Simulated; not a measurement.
# Zn8Sb8, a composed functional: a self-consistent calculation at fixed positions

Program: an electronic-structure code (development build), plane waves with its own PAW datasets. The cell is a slab in vacuum. It was generated, and needn't be a real material.

## Input

Lengths are in Å, energies in eV and positions fractional. Keys for the starting density, mixing and convergence are left out.

```yaml
crystal:
  lattice:
    - [8.036731, 0.0, 0.0]
    - [-0.62862, -8.443908, 0.0]
    - [0.0, 0.0, 22.80012945]
  atoms:
    - { symbol: Zn, position: [0.887723, 0.890743, 0.48747277] }
    - { symbol: Zn, position: [0.137669, 0.337159, 0.3728049] }
    - { symbol: Zn, position: [0.63694, 0.158497, 0.6134598] }
    - { symbol: Zn, position: [0.390645, 0.660004, 0.50273317] }
    - { symbol: Zn, position: [0.133838, 0.154789, 0.50841615] }
    - { symbol: Zn, position: [0.919326, 0.659167, 0.6271951] }
    - { symbol: Zn, position: [0.37026, 0.877988, 0.38138191] }
    - { symbol: Zn, position: [0.576464, 0.372841, 0.49133339] }
    - { symbol: Sb, position: [0.895407, 0.081346, 0.40299967] }
    - { symbol: Sb, position: [0.078718, 0.608925, 0.45289053] }
    - { symbol: Sb, position: [0.569006, 0.92302, 0.54519211] }
    - { symbol: Sb, position: [0.469438, 0.413502, 0.58299081] }
    - { symbol: Sb, position: [0.112821, 0.88384, 0.58635555] }
    - { symbol: Sb, position: [0.925578, 0.383826, 0.50996284] }
    - { symbol: Sb, position: [0.397078, 0.128129, 0.46705407] }
    - { symbol: Sb, position: [0.592403, 0.618776, 0.40568066] }
kpoints:
  mp_grid: { grid: [3, 2, 1], shift: [0.5, 0.0, 0.0] }
magnetization:
  spin_polarized: false
scf:
  occupations: { method: fermi_dirac }
  lower_state_search: "off"
hamiltonian:
  pseudopotentials: { kind: paw }
  xc: { exchange: r2scan, correlation: pbesol }
efield:
  axis: 3
  dipole_correction: true
  amplitude: -0.251
basis:
  ecutwfc: 500
```

## Result

- Free energy: -78701.0717 eV per cell, -4918.8170 eV per atom (its zero depends on the PAW datasets)
- Energy extrapolated to zero smearing: -78700.9185 eV per cell
- Valence electrons: 216
- k-points at the start of the run: 4
- Spin: not polarised

Electrons near each atom are the smooth valence density's integral over a sphere (radii in Å: Zn 1.40, Sb 1.40). The spheres may overlap, only waves up to 11 Å⁻¹ are summed, and the values aren't ionic charges.

| Atom | Electrons |
|---|---|
| Zn 1 | 11.12 |
| Zn 2 | 10.83 |
| Zn 3 | 10.99 |
| Zn 4 | 11.08 |
| Zn 5 | 11.31 |
| Zn 6 | 10.90 |
| Zn 7 | 10.82 |
| Zn 8 | 11.50 |
| Sb 9 | 12.98 |
| Sb 10 | 13.11 |
| Sb 11 | 13.08 |
| Sb 12 | 13.15 |
| Sb 13 | 12.99 |
| Sb 14 | 13.16 |
| Sb 15 | 13.21 |
| Sb 16 | 12.92 |

Long-wave Fourier components of the smooth valence density, as its integral over the cell times exp(-iG·r), in electrons:

| h k l | d, Å | Re | Im |
|---|---|---|---|
| 0 0 1 | 22.800 | -190 | -4.91 |
| 0 0 2 | 11.400 | 124 | 7.34 |
| 0 1 0 | 8.444 | 4.55 | -1.82 |
| 1 0 0 | 8.015 | -3.38 | -4.24 |
| 0 1 1 | 7.918 | -6.24 | 3.16 |
| 0 1 -1 | 7.918 | -1.68 | 2.26 |
| 0 0 3 | 7.600 | -49.8 | -6.41 |
| 1 0 1 | 7.561 | -5.94 | 1.41 |
| 1 0 -1 | 7.561 | 14.3 | 6.91 |
| 0 1 2 | 6.785 | 4.14 | -6.97 |
| 0 1 -2 | 6.785 | 0.08 | -3.02 |
| 1 0 2 | 6.556 | 7.65 | 1.96 |
| 1 0 -2 | 6.556 | -18.6 | -10.1 |
| 1 -1 0 | 6.041 | 1.88 | -5.38 |

This state isn't known to be the ground state.
